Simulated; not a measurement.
# Ag4O2, a composed functional: a self-consistent calculation at fixed positions

Program: an electronic-structure code (development build), plane waves with its own PAW datasets. The cell matches entry 1010486 of the Crystallography Open Database, at 0.983 times its volume per atom.

## Input

Lengths are in Å, energies in eV and positions fractional. Keys for the starting density, mixing and convergence are left out.

```yaml
crystal:
  lattice:
    - [4.69029447, 0.0, 0.0]
    - [0.0, 4.69029447, 0.0]
    - [0.0, 0.0, 4.69029447]
  atoms:
    - { symbol: Ag, position: [0.25, 0.25, 0.25] }
    - { symbol: Ag, position: [0.25, 0.75, 0.75] }
    - { symbol: Ag, position: [0.75, 0.75, 0.25] }
    - { symbol: Ag, position: [0.75, 0.25, 0.75] }
    - { symbol: O, position: [0.0, 0.0, 0.0] }
    - { symbol: O, position: [0.5, 0.5, 0.5] }
kpoints:
  mp_grid: { grid: [4, 4, 4], shift: [0.5, 0.5, 0.5] }
magnetization:
  spin_polarized: false
scf:
  occupations: { method: fermi_dirac }
  lower_state_search: "off"
hamiltonian:
  pseudopotentials: { kind: paw }
  xc:
    exchange: { pbe: { weight: 1.0, kappa: 1.193, mu: 0.2437 } }
    correlation: pbesol
basis:
  ecutwfc: 420
```

## Result

- Free energy: -31637.1349 eV per cell, -5272.8558 eV per atom (its zero depends on the PAW datasets)
- Energy extrapolated to zero smearing: -31637.1325 eV per cell
- Valence electrons: 88
- k-points at the start of the run: 4
- Spin: not polarised

Electrons near each atom are the smooth valence density's integral over a sphere (radii in Å: Ag 1.40, O 0.95). The spheres may overlap, only waves up to 11 Å⁻¹ are summed, and the values aren't ionic charges.

| Atom | Electrons |
|---|---|
| Ag 1 | 18.20 |
| Ag 2 | 18.20 |
| Ag 3 | 18.20 |
| Ag 4 | 18.20 |
| O 5 | 5.72 |
| O 6 | 5.72 |

Long-wave Fourier components of the smooth valence density, as its integral over the cell times exp(-iG·r), in electrons:

| h k l | d, Å | Re | Im |
|---|---|---|---|
| 0 1 1 | 3.317 | 9.31 | 0.00 |
| 0 1 -1 | 3.317 | 9.31 | 0.00 |
| 1 0 1 | 3.317 | 9.31 | 0.00 |
| 1 0 -1 | 3.317 | 9.31 | 0.00 |
| 1 1 0 | 3.317 | 9.31 | 0.00 |
| 1 -1 0 | 3.317 | 9.31 | 0.00 |
| 1 1 1 | 2.708 | 0.00 | 46.7 |
| 1 1 -1 | 2.708 | 0.00 | -46.7 |
| 1 -1 1 | 2.708 | 0.00 | -46.7 |
| 1 -1 -1 | 2.708 | 0.00 | 46.7 |
| 0 0 2 | 2.345 | -33.5 | 0.00 |
| 0 2 0 | 2.345 | -33.5 | 0.00 |
| 2 0 0 | 2.345 | -33.5 | 0.00 |
| 1 1 2 | 1.915 | 5.71 | 0.00 |

This state isn't known to be the ground state.
